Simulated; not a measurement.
# ReCoO6Sr2, LDA: a self-consistent calculation at fixed positions

Program: an electronic-structure code (development build), plane waves with its own PAW datasets. The cell is a known structure type with other elements put in, then strained and with its atoms displaced. It was generated, and needn't be a real material.

## Input

Lengths are in Å, energies in eV and positions fractional. Keys for the starting density, mixing and convergence are left out.

```yaml
crystal:
  lattice:
    - [-0.008954, 5.63704, 0.064311]
    - [5.688486, -0.008954, 0.024574]
    - [2.822221, 2.768129, -4.076457]
  atoms:
    - { symbol: Re, position: [0.494997, 0.50128, 0.004266] }
    - { symbol: Co, position: [0.994235, 0.003187, 0.004887] }
    - { symbol: O, position: [0.213692, 0.285834, 0.00221] }
    - { symbol: O, position: [0.277108, 0.773451, 0.014169] }
    - { symbol: O, position: [0.77539, 0.724457, 0.006929] }
    - { symbol: O, position: [0.694351, 0.21517, 0.02459] }
    - { symbol: O, position: [0.262772, 0.269076, 0.488177] }
    - { symbol: O, position: [0.744434, 0.736811, 0.530629] }
    - { symbol: Sr, position: [0.754693, 0.243364, 0.506664] }
    - { symbol: Sr, position: [0.259777, 0.756418, 0.492201] }
kpoints:
  mp_grid: { grid: [4, 4, 5], shift: [0.5, 0.0, 0.0] }
magnetization:
  spin_polarized: false
scf:
  occupations: { method: fermi_dirac }
  lower_state_search: "off"
hamiltonian:
  pseudopotentials: { kind: paw }
  xc: lda
basis:
  ecutwfc: 420
```

## Result

- Free energy: -25895.3768 eV per cell, -2589.5377 eV per atom (its zero depends on the PAW datasets)
- Energy extrapolated to zero smearing: -25895.2599 eV per cell
- Valence electrons: 88
- k-points at the start of the run: 40
- Spin: not polarised

Electrons near each atom are the smooth valence density's integral over a sphere (radii in Å: Re 1.40, Co 1.39, O 0.95, Sr 1.40). The spheres may overlap, only waves up to 11 Å⁻¹ are summed, and the values aren't ionic charges.

| Atom | Electrons |
|---|---|
| Re 1 | 14.14 |
| Co 2 | 16.74 |
| O 3 | 5.62 |
| O 4 | 5.63 |
| O 5 | 5.61 |
| O 6 | 5.64 |
| O 7 | 5.62 |
| O 8 | 5.63 |
| Sr 9 | 7.99 |
| Sr 10 | 8.00 |

Long-wave Fourier components of the smooth valence density, as its integral over the cell times exp(-iG·r), in electrons:

| h k l | d, Å | Re | Im |
|---|---|---|---|
| 1 0 0 | 4.702 | 1.99 | 0.01 |
| 0 1 0 | 4.700 | 2.89 | -0.04 |
| 0 1 1 | 4.662 | 2.95 | -0.33 |
| 1 0 1 | 4.604 | 2.17 | 0.23 |
| 0 0 1 | 4.120 | 22.4 | -1.72 |
| 1 -1 0 | 4.010 | 21.4 | 1.80 |
| 1 1 1 | 3.997 | 21.3 | -0.45 |
| 1 1 0 | 2.901 | 19.3 | 1.32 |
| 1 -1 -1 | 2.888 | 19.5 | -0.10 |
| 1 -1 1 | 2.860 | 19.2 | 1.48 |
| 0 2 1 | 2.844 | 20.8 | -0.81 |
| 1 1 2 | 2.838 | 19.1 | -0.19 |
| 2 0 1 | 2.818 | 21.2 | -1.62 |
| 1 0 -1 | 2.491 | 5.91 | 0.04 |

This state isn't known to be the ground state.
